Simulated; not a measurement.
# Al2ZnSe4, a composed functional: a self-consistent calculation at fixed positions

Program: an electronic-structure code (development build), plane waves with its own PAW datasets. The cell is a known structure type with other elements put in, at an estimated volume. It was generated, and needn't be a real material.

## Input

Lengths are in Å, energies in eV and positions fractional. Keys for the starting density, mixing and convergence are left out.

```yaml
crystal:
  lattice:
    - [0.0, 5.58883, 0.0]
    - [5.58883, 0.0, 0.0]
    - [2.794415, 2.794415, -5.257887]
  atoms:
    - { symbol: Al, position: [0.75, 0.25, 0.5] }
    - { symbol: Zn, position: [0.0, 0.0, 0.0] }
    - { symbol: Se, position: [0.403, 0.413, 0.724] }
    - { symbol: Se, position: [0.587, 0.127, 0.276] }
    - { symbol: Se, position: [0.873, 0.863, 0.724] }
    - { symbol: Se, position: [0.137, 0.597, 0.276] }
    - { symbol: Al, position: [0.5, 0.5, 0.0] }
kpoints:
  mp_grid: { grid: [4, 4, 4], shift: [0.0, 0.0, 0.0] }
magnetization:
  spin_polarized: false
scf:
  occupations: { method: gaussian, width: 0.0154 }
  lower_state_search: "off"
hamiltonian:
  pseudopotentials: { kind: paw }
  xc: { exchange: { pbe: 0.88, slater: 0.12 }, correlation: pbe }
basis:
  ecutwfc: 420
```

## Result

- Free energy: -26194.2959 eV per cell, -3742.0423 eV per atom (its zero depends on the PAW datasets)
- Energy extrapolated to zero smearing: -26194.2959 eV per cell
- Valence electrons: 82
- k-points at the start of the run: 14
- Spin: not polarised

Electrons near each atom are the smooth valence density's integral over a sphere (radii in Å: Al 1.40, Zn 1.40, Se 1.40). The spheres may overlap, only waves up to 11 Å⁻¹ are summed, and the values aren't ionic charges.

| Atom | Electrons |
|---|---|
| Al 1 | 2.45 |
| Zn 2 | 11.10 |
| Se 3 | 15.19 |
| Se 4 | 15.19 |
| Se 5 | 15.19 |
| Se 6 | 15.19 |
| Al 7 | 2.52 |

Long-wave Fourier components of the smooth valence density, as its integral over the cell times exp(-iG·r), in electrons:

| h k l | d, Å | Re | Im |
|---|---|---|---|
| 0 0 1 | 5.258 | 1.34 | 0.00 |
| 0 1 0 | 4.935 | 4.23 | -0.22 |
| 1 0 0 | 4.935 | 4.23 | 0.22 |
| 0 1 1 | 4.935 | 4.23 | 0.22 |
| 1 0 1 | 4.935 | 4.23 | -0.22 |
| 1 1 1 | 3.952 | 10.2 | 0.00 |
| 1 -1 0 | 3.952 | 10.2 | 0.00 |
| 1 1 0 | 3.159 | 9.68 | 43.8 |
| 1 1 2 | 3.159 | 9.68 | -43.8 |
| 1 -1 1 | 3.159 | 9.68 | 43.8 |
| 1 -1 -1 | 3.159 | 9.68 | -43.8 |
| 0 1 -1 | 2.970 | 12.6 | 1.02 |
| 1 0 -1 | 2.970 | 12.6 | -1.02 |
| 0 1 2 | 2.970 | 12.6 | -1.02 |

This state isn't known to be the ground state.
